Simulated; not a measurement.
# K2PdSb6Mo, a composed functional: a self-consistent calculation at fixed positions

Program: an electronic-structure code (development build), plane waves with its own PAW datasets. The cell is a known structure type with other elements put in, at an estimated volume. It was generated, and needn't be a real material.

## Input

Lengths are in Å, energies in eV and positions fractional. Keys for the starting density, mixing and convergence are left out.

```yaml
crystal:
  lattice:
    - [0.0, 4.930626, 4.930626]
    - [4.930626, 0.0, 4.930626]
    - [4.930626, 4.930626, 0.0]
  atoms:
    - { symbol: K, position: [0.25, 0.25, 0.25] }
    - { symbol: K, position: [0.75, 0.75, 0.75] }
    - { symbol: Pd, position: [0.5, 0.5, 0.5] }
    - { symbol: Sb, position: [0.76, 0.24, 0.24] }
    - { symbol: Sb, position: [0.24, 0.76, 0.24] }
    - { symbol: Sb, position: [0.24, 0.76, 0.76] }
    - { symbol: Sb, position: [0.76, 0.24, 0.76] }
    - { symbol: Sb, position: [0.24, 0.24, 0.76] }
    - { symbol: Sb, position: [0.76, 0.76, 0.24] }
    - { symbol: Mo, position: [0.0, 0.0, 0.0] }
kpoints:
  mp_grid: { grid: [2, 2, 2], shift: [0, 0, 0] }
magnetization:
  spin_polarized: false
scf:
  occupations: { method: fermi_dirac }
hamiltonian:
  pseudopotentials: { kind: paw }
  xc:
    exchange: hjs_pbesol
    correlation: pbesol
    exx: { coeff: 0.281, omega: 0.199 }
basis:
  ecutwfc: 420
```

## Result

The hybrid ran on the mesh above. Its free energy and density were then corrected to a 3×3×3 mesh, by adding the change that a PBEsol run showed between the two meshes.

- Free energy: -53506.4636 eV per cell, -5350.6464 eV per atom (its zero depends on the PAW datasets)
- Valence electrons: 140
- k-points at the start of the run: 3
- Spin: not polarised

Electrons near each atom are the smooth valence density's integral over a sphere (radii in Å: K 1.40, Pd 1.40, Sb 1.40, Mo 1.40). The spheres may overlap, only waves up to 11 Å⁻¹ are summed, and the values aren't ionic charges.

| Atom | Electrons |
|---|---|
| K 1 | 7.89 |
| K 2 | 7.89 |
| Pd 3 | 17.82 |
| Sb 4 | 13.31 |
| Sb 5 | 13.31 |
| Sb 6 | 13.31 |
| Sb 7 | 13.31 |
| Sb 8 | 13.31 |
| Sb 9 | 13.31 |
| Mo 10 | 13.96 |

Long-wave Fourier components of the smooth valence density, as its integral over the cell times exp(-iG·r), in electrons:

| h k l | d, Å | Re | Im |
|---|---|---|---|
| 0 0 1 | 5.693 | 0.71 | 0.00 |
| 0 1 0 | 5.693 | 0.71 | 0.00 |
| 1 0 0 | 5.693 | 0.71 | 0.00 |
| 1 1 1 | 5.693 | 0.71 | 0.00 |
| 0 1 1 | 4.931 | 36.6 | 0.00 |
| 1 0 1 | 4.931 | 36.6 | 0.00 |
| 1 1 0 | 4.931 | 36.6 | 0.00 |
| 0 1 -1 | 3.486 | 13.8 | 0.00 |
| 1 0 -1 | 3.486 | 13.8 | 0.00 |
| 1 1 2 | 3.486 | 13.8 | 0.00 |
| 1 2 1 | 3.486 | 13.8 | 0.00 |
| 1 -1 0 | 3.486 | 13.8 | 0.00 |
| 2 1 1 | 3.486 | 13.8 | 0.00 |
| 0 1 2 | 2.973 | -4.96 | 0.00 |

This state isn't known to be the ground state.
